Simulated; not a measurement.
# Cl4Se4W2, r2SCAN: a self-consistent calculation at fixed positions

Program: an electronic-structure code (development build), plane waves with its own PAW datasets. The cell is a known structure type with other elements put in, at an estimated volume. It was generated, and needn't be a real material.

## Input

Lengths are in Å, energies in eV and positions fractional. Keys for the starting density, mixing and convergence are left out.

```yaml
crystal:
  lattice:
    - [6.411717, 0.0, 0.0]
    - [-3.201497, 5.773282, 0.0]
    - [-2.669163, 1.804924, 6.585571]
  atoms:
    - { symbol: Cl, position: [0.5747, 0.3522, 0.2157] }
    - { symbol: Cl, position: [0.4253, 0.6478, 0.7843] }
    - { symbol: Se, position: [0.9165, 0.1049, 0.6679] }
    - { symbol: Se, position: [0.0835, 0.8951, 0.3321] }
    - { symbol: Cl, position: [0.1603, 0.5113, 0.2164] }
    - { symbol: Cl, position: [0.8397, 0.4887, 0.7836] }
    - { symbol: Se, position: [0.2673, 0.0465, 0.8542] }
    - { symbol: Se, position: [0.7327, 0.9535, 0.1458] }
    - { symbol: W, position: [0.129, 0.2601, 0.9997] }
    - { symbol: W, position: [0.871, 0.7399, 0.0003] }
kpoints:
  mp_grid: { grid: [4, 3, 3], shift: [0.0, 0.5, 0.5] }
magnetization:
  spin_polarized: false
scf:
  occupations: { method: cold, width: 0.1757 }
  lower_state_search: "off"
hamiltonian:
  pseudopotentials: { kind: paw }
  xc: r2scan
basis:
  ecutwfc: 500
```

## Result

- Free energy: -47045.5491 eV per cell, -4704.5549 eV per atom (its zero depends on the PAW datasets)
- Energy extrapolated to zero smearing: -47045.5383 eV per cell
- Valence electrons: 120
- k-points at the start of the run: 19
- Spin: not polarised

Electrons near each atom are the smooth valence density's integral over a sphere (radii in Å: Cl 1.28, Se 1.40, W 1.40). The spheres may overlap, only waves up to 11 Å⁻¹ are summed, and the values aren't ionic charges.

| Atom | Electrons |
|---|---|
| Cl 1 | 6.22 |
| Cl 2 | 6.22 |
| Se 3 | 15.08 |
| Se 4 | 15.08 |
| Cl 5 | 6.22 |
| Cl 6 | 6.22 |
| Se 7 | 15.12 |
| Se 8 | 15.12 |
| W 9 | 12.18 |
| W 10 | 12.18 |

Long-wave Fourier components of the smooth valence density, as its integral over the cell times exp(-iG·r), in electrons:

| h k l | d, Å | Re | Im |
|---|---|---|---|
| 0 0 1 | 6.586 | 32.3 | 0.00 |
| 0 1 0 | 5.568 | 29.4 | 0.00 |
| 1 0 0 | 5.474 | 32.5 | 0.00 |
| 1 -1 -1 | 5.267 | 14.5 | 0.00 |
| 1 -1 0 | 5.037 | 25.4 | 0.00 |
| 0 1 1 | 4.945 | 13.4 | 0.00 |
| 1 0 -1 | 4.745 | -5.04 | 0.00 |
| 1 0 1 | 3.823 | 4.99 | 0.00 |
| 0 1 -1 | 3.787 | -11.4 | 0.00 |
| 1 -1 -2 | 3.562 | -31.6 | 0.00 |
| 1 -1 1 | 3.354 | 6.64 | 0.00 |
| 1 1 0 | 3.300 | 5.16 | 0.00 |
| 1 -2 -1 | 3.293 | 2.89 | 0.00 |
| 0 0 2 | 3.293 | -16.0 | 0.00 |

This state isn't known to be the ground state.
